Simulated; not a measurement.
# Tl8Ge3In, LDA: a self-consistent calculation at fixed positions

Program: an electronic-structure code (development build), plane waves with its own PAW datasets. The cell is a crystal's, with a point defect. It was generated, and needn't be a real material.

## Input

Lengths are in Å, energies in eV and positions fractional. Keys for the starting density, mixing and convergence are left out.

```yaml
crystal:
  lattice:
    - [7.836144, -0.021559, -0.005934]
    - [-0.013912, 5.047359, -0.000808]
    - [-0.007121, -0.001503, 9.364786]
  atoms:
    - { symbol: Tl, position: [0.044227, 0.177047, 0.681965] }
    - { symbol: Tl, position: [0.448499, 0.752934, 0.159968] }
    - { symbol: Tl, position: [0.55725, 0.173873, 0.806068] }
    - { symbol: Tl, position: [0.964432, 0.743407, 0.346501] }
    - { symbol: Ge, position: [0.302214, 0.217333, 0.462048] }
    - { symbol: In, position: [0.240505, 0.689711, 0.893322] }
    - { symbol: Ge, position: [0.782729, 0.259781, 0.173337] }
    - { symbol: Ge, position: [0.706533, 0.773663, 0.573383] }
    - { symbol: Tl, position: [0.117602, 0.288472, 0.071942] }
    - { symbol: Tl, position: [0.319409, 0.818646, 0.582596] }
    - { symbol: Tl, position: [0.627007, 0.121334, 0.426785] }
    - { symbol: Tl, position: [0.836227, 0.751919, 0.871598] }
kpoints:
  mp_grid: { grid: [3, 4, 2], shift: [0.5, 0.5, 0.5] }
magnetization:
  spin_polarized: false
scf:
  occupations: { method: fermi_dirac, width: 0.0214 }
  lower_state_search: "off"
hamiltonian:
  pseudopotentials: { kind: paw }
  xc: lda
basis:
  ecutwfc: 420
```

## Result

- Free energy: -107271.0278 eV per cell, -8939.2523 eV per atom (its zero depends on the PAW datasets)
- Energy extrapolated to zero smearing: -107271.0226 eV per cell
- Valence electrons: 159
- k-points at the start of the run: 12
- Spin: not polarised

Electrons near each atom are the smooth valence density's integral over a sphere (radii in Å: Tl 1.40, Ge 1.40, In 1.40). The spheres may overlap, only waves up to 11 Å⁻¹ are summed, and the values aren't ionic charges.

| Atom | Electrons |
|---|---|
| Tl 1 | 11.25 |
| Tl 2 | 11.19 |
| Tl 3 | 11.22 |
| Tl 4 | 11.20 |
| Ge 5 | 12.97 |
| In 6 | 11.44 |
| Ge 7 | 12.60 |
| Ge 8 | 12.93 |
| Tl 9 | 11.27 |
| Tl 10 | 11.49 |
| Tl 11 | 11.54 |
| Tl 12 | 11.24 |

Long-wave Fourier components of the smooth valence density, as its integral over the cell times exp(-iG·r), in electrons:

| h k l | d, Å | Re | Im |
|---|---|---|---|
| 0 0 1 | 9.365 | -12.6 | 4.74 |
| 1 0 0 | 7.836 | -2.18 | 0.98 |
| 1 0 -1 | 6.014 | 4.98 | -0.63 |
| 1 0 1 | 6.005 | 17.3 | -2.33 |
| 0 1 0 | 5.047 | 17.7 | 2.48 |
| 0 0 2 | 4.682 | 8.23 | -3.11 |
| 0 1 -1 | 4.444 | -8.09 | -7.06 |
| 0 1 1 | 4.442 | -28.7 | 6.17 |
| 1 -1 0 | 4.254 | -8.30 | 7.61 |
| 1 1 0 | 4.233 | -11.6 | 3.18 |
| 1 0 -2 | 4.022 | -5.47 | -16.8 |
| 1 0 2 | 4.017 | -7.87 | -14.7 |
| 2 0 0 | 3.918 | -17.6 | -0.05 |
| 1 -1 -1 | 3.874 | -15.1 | 2.42 |

This state isn't known to be the ground state.
